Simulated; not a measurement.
# Sr2Au4, r2SCAN: a self-consistent calculation at fixed positions

Program: an electronic-structure code (development build), plane waves with its own PAW datasets. The cell matches entry 1510467 of the Crystallography Open Database, at 1.004 times its volume per atom.

## Input

Lengths are in Å, energies in eV and positions fractional. Keys for the starting density, mixing and convergence are left out.

```yaml
crystal:
  lattice:
    - [-2.353441, 3.749983, 4.123029]
    - [4.706882, 0.0, 0.0]
    - [2.353441, 3.749983, -4.123029]
  atoms:
    - { symbol: Sr, position: [0.8, 0.55, 0.7] }
    - { symbol: Sr, position: [0.2, 0.45, 0.3] }
    - { symbol: Au, position: [0.22, 0.16, 0.9] }
    - { symbol: Au, position: [0.6, 0.16, 0.28] }
    - { symbol: Au, position: [0.78, 0.84, 0.1] }
    - { symbol: Au, position: [0.4, 0.84, 0.72] }
kpoints:
  mp_grid: { grid: [3, 5, 3], shift: [0.0, 0.0, 0.0] }
magnetization:
  spin_polarized: false
scf:
  occupations: { method: fermi_dirac }
  lower_state_search: "off"
hamiltonian:
  pseudopotentials: { kind: paw }
  xc: r2scan
basis:
  ecutwfc: 500
```

## Result

- Free energy: -59768.9054 eV per cell, -9961.4842 eV per atom (its zero depends on the PAW datasets)
- Energy extrapolated to zero smearing: -59768.8675 eV per cell
- Valence electrons: 96
- k-points at the start of the run: 16
- Spin: not polarised

Electrons near each atom are the smooth valence density's integral over a sphere (radii in Å: Sr 1.40, Au 1.40). The spheres may overlap, only waves up to 11 Å⁻¹ are summed, and the values aren't ionic charges.

| Atom | Electrons |
|---|---|
| Sr 1 | 8.02 |
| Sr 2 | 8.02 |
| Au 3 | 17.91 |
| Au 4 | 17.91 |
| Au 5 | 17.91 |
| Au 6 | 17.91 |

Long-wave Fourier components of the smooth valence density, as its integral over the cell times exp(-iG·r), in electrons:

| h k l | d, Å | Re | Im |
|---|---|---|---|
| 0 0 1 | 5.548 | 15.7 | 0.00 |
| 1 0 0 | 5.548 | -15.7 | 0.00 |
| 1 0 -1 | 4.123 | -14.7 | 0.00 |
| 0 1 0 | 4.088 | 19.4 | 0.00 |
| 1 -1 -1 | 4.088 | 19.4 | 0.00 |
| 0 1 1 | 3.987 | -0.02 | 0.00 |
| 1 -1 0 | 3.987 | 0.02 | 0.00 |
| 1 0 1 | 3.750 | 29.0 | 0.00 |
| 0 1 -1 | 2.866 | 20.0 | 0.00 |
| 1 1 0 | 2.866 | -20.0 | 0.00 |
| 1 -1 -2 | 2.866 | 20.0 | 0.00 |
| 2 -1 -1 | 2.866 | -20.0 | 0.00 |
| 0 0 2 | 2.774 | -20.4 | 0.00 |
| 2 0 0 | 2.774 | -20.4 | 0.00 |

This state isn't known to be the ground state.
